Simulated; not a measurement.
# PdNiO2, PBE +U with spin-orbit coupling: a self-consistent calculation at fixed positions

Program: an electronic-structure code (development build), plane waves with its own PAW datasets. The cell is a known structure type with other elements put in, at an estimated volume. It was generated, and needn't be a real material.

## Input

Lengths are in Å, energies in eV and positions fractional. Keys for the starting density, mixing and convergence are left out.

```yaml
crystal:
  lattice:
    - [1.408323, 2.439285, 0.0]
    - [-1.408323, 2.439285, 0.0]
    - [0.0, -1.62619, 5.900601]
  atoms:
    - { symbol: Pd, position: [0.0, 0.0, 0.0], spin: 1, spin_axis: [0.0, -0.26569, 0.96406] }
    - { symbol: Ni, position: [0.5, 0.5, 0.5], spin: -2, spin_axis: [0.0, -0.26569, 0.96406] }
    - { symbol: O, position: [0.11215, 0.11215, 0.33645] }
    - { symbol: O, position: [0.88785, 0.88785, 0.66355] }
kpoints:
  mp_grid: { grid: [7, 7, 3], shift: [0.0, 0.0, 0.0] }
magnetization:
  noncollinear: true
  spin_orbit: true
scf:
  occupations: { method: fermi_dirac, width: 0.0495 }
hamiltonian:
  pseudopotentials: { kind: paw_fr }
  xc: pbe
  hubbard:
    projectors: all-electron-ortho-atomic
    sites:
      - { species: Ni, l: d, u: 2.87, j: 0.68 }
      - { species: Pd, l: d, u: 2.62, j: 0.72 }
basis:
  ecutwfc: 420
```

## Result

- Free energy: -13945.7119 eV per cell, -3486.4280 eV per atom (its zero depends on the PAW datasets)
- Energy extrapolated to zero smearing: -13945.7049 eV per cell
- Valence electrons: 48
- k-points at the start of the run: 44
- Spin: spinor wavefunctions
- Total spin moment of the cell: about (0.0, 0.0, -1.2) μB

Electrons near each atom are the smooth valence density's integral over a sphere (radii in Å: Pd 1.40, Ni 1.38, O 0.95). The spheres may overlap, only waves up to 11 Å⁻¹ are summed, and the values aren't ionic charges. The spin moments are the program's own, under a smooth weight round each atom that overlaps its neighbours', so an atom can show some of a neighbour's spin and they needn't add up to the total.

| Atom | Electrons | Spin moment (x, y, z), μB |
|---|---|---|
| Pd 1 | 17.50 | 0.00, 0.00, -0.13 |
| Ni 2 | 19.00 | 0.00, 0.01, -1.00 |
| O 3 | 5.76 | 0.00, 0.00, -0.17 |
| O 4 | 5.76 | 0.00, 0.00, -0.17 |

Eigenvalues of the Hubbard occupation matrices (spin and orbital together):

- Pd 1 4d: 0.59 0.74 0.95 0.96 0.96 0.97 0.97 0.98 0.98 0.99
- Ni 2 3d: 0.33 0.33 0.83 0.83 0.99 0.99 0.99 0.99 0.99 0.99

Long-wave Fourier components of the smooth valence density, as its integral over the cell times exp(-iG·r), in electrons:

| h k l | d, Å | Re | Im |
|---|---|---|---|
| 0 0 1 | 5.901 | -6.31 | 0.00 |
| 0 0 2 | 2.950 | 20.8 | 0.00 |
| 0 1 0 | 2.417 | 3.10 | 0.00 |
| 1 0 0 | 2.417 | 3.10 | 0.00 |
| 1 1 -1 | 2.417 | 3.10 | 0.00 |
| 0 1 -1 | 2.352 | 22.1 | 0.00 |
| 1 0 -1 | 2.352 | 22.1 | 0.00 |
| 1 1 0 | 2.352 | 22.1 | 0.00 |
| 0 1 1 | 2.136 | 12.9 | 0.00 |
| 1 0 1 | 2.136 | 12.9 | 0.00 |
| 1 1 -2 | 2.136 | 12.9 | 0.00 |
| 0 1 -2 | 2.009 | -8.61 | 0.00 |
| 1 0 -2 | 2.009 | -8.61 | 0.00 |
| 1 1 1 | 2.009 | -8.61 | 0.00 |

This state isn't known to be the ground state.
